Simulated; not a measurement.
# Zn2As2Na2O10, PBE: a self-consistent calculation at fixed positions

Program: an electronic-structure code (development build), plane waves with its own PAW datasets. The cell is a slab in vacuum. It was generated, and needn't be a real material.

## Input

Lengths are in Å, energies in eV and positions fractional. Keys for the starting density, mixing and convergence are left out.

```yaml
crystal:
  lattice:
    - [6.422163, 0.0, 0.0]
    - [-2.889578, -10.968321, 0.0]
    - [0.0, 0.0, 16.219974]
  atoms:
    - { symbol: Zn, position: [0.658995, 0.843876, 0.090889] }
    - { symbol: Zn, position: [0.045348, 0.502662, 0.239578] }
    - { symbol: As, position: [0.06278, 0.806448, 0.220129] }
    - { symbol: As, position: [0.548941, 0.31038, 0.221793] }
    - { symbol: Na, position: [0.209194, 0.634783, 0.037876] }
    - { symbol: Na, position: [0.692743, 0.158147, 0.061707] }
    - { symbol: O, position: [0.476342, 0.158982, 0.29512] }
    - { symbol: O, position: [0.982501, 0.654047, 0.298864] }
    - { symbol: O, position: [0.803887, 0.020723, 0.052568] }
    - { symbol: O, position: [0.040533, 0.606485, 0.13287] }
    - { symbol: O, position: [0.936809, 0.824315, 0.136254] }
    - { symbol: O, position: [0.722087, 0.43445, 0.238301] }
    - { symbol: O, position: [0.554611, 0.655553, 0.104987] }
    - { symbol: O, position: [0.331946, 0.072658, 0.029964] }
    - { symbol: O, position: [0.41357, 0.842673, 0.021883] }
    - { symbol: O, position: [0.353472, 0.601654, 0.250438] }
kpoints:
  mp_grid: { grid: [3, 2, 1], shift: [0.0, 0.0, 0.0] }
magnetization:
  spin_polarized: false
scf:
  occupations: { method: fermi_dirac }
  lower_state_search: "off"
hamiltonian:
  pseudopotentials: { kind: paw }
  xc: pbe
basis:
  ecutwfc: 420
```

## Result

- Free energy: -24967.4372 eV per cell, -1560.4648 eV per atom (its zero depends on the PAW datasets)
- Energy extrapolated to zero smearing: -24966.9195 eV per cell
- Valence electrons: 132
- k-points at the start of the run: 4
- Spin: not polarised

Electrons near each atom are the smooth valence density's integral over a sphere (radii in Å: Zn 1.40, As 1.40, Na 1.40, O 0.95). The spheres may overlap, only waves up to 11 Å⁻¹ are summed, and the values aren't ionic charges.

| Atom | Electrons |
|---|---|
| Zn 1 | 11.43 |
| Zn 2 | 11.29 |
| As 3 | 14.51 |
| As 4 | 14.88 |
| Na 5 | 8.67 |
| Na 6 | 8.62 |
| O 7 | 5.31 |
| O 8 | 5.37 |
| O 9 | 5.38 |
| O 10 | 5.41 |
| O 11 | 5.75 |
| O 12 | 5.81 |
| O 13 | 5.27 |
| O 14 | 5.16 |
| O 15 | 5.31 |
| O 16 | 5.23 |

Long-wave Fourier components of the smooth valence density, as its integral over the cell times exp(-iG·r), in electrons:

| h k l | d, Å | Re | Im |
|---|---|---|---|
| 0 0 1 | 16.220 | 59.5 | -92.1 |
| 0 1 0 | 10.968 | -7.32 | 25.8 |
| 0 1 1 | 9.086 | 28.1 | 37.0 |
| 0 1 -1 | 9.086 | -1.59 | 0.65 |
| 0 0 2 | 8.110 | -24.3 | -49.9 |
| 0 1 2 | 6.521 | 52.5 | -0.07 |
| 0 1 -2 | 6.521 | 14.3 | 10.1 |
| 1 0 0 | 6.210 | -1.81 | 5.52 |
| 1 -1 0 | 6.113 | -27.3 | -18.8 |
| 1 0 1 | 5.800 | -3.05 | 0.53 |
| 1 0 -1 | 5.800 | -12.5 | 11.6 |
| 1 -1 1 | 5.720 | -37.8 | 28.1 |
| 1 -1 -1 | 5.720 | 15.9 | -4.30 |
| 0 2 0 | 5.484 | -12.8 | -7.62 |

This state isn't known to be the ground state.
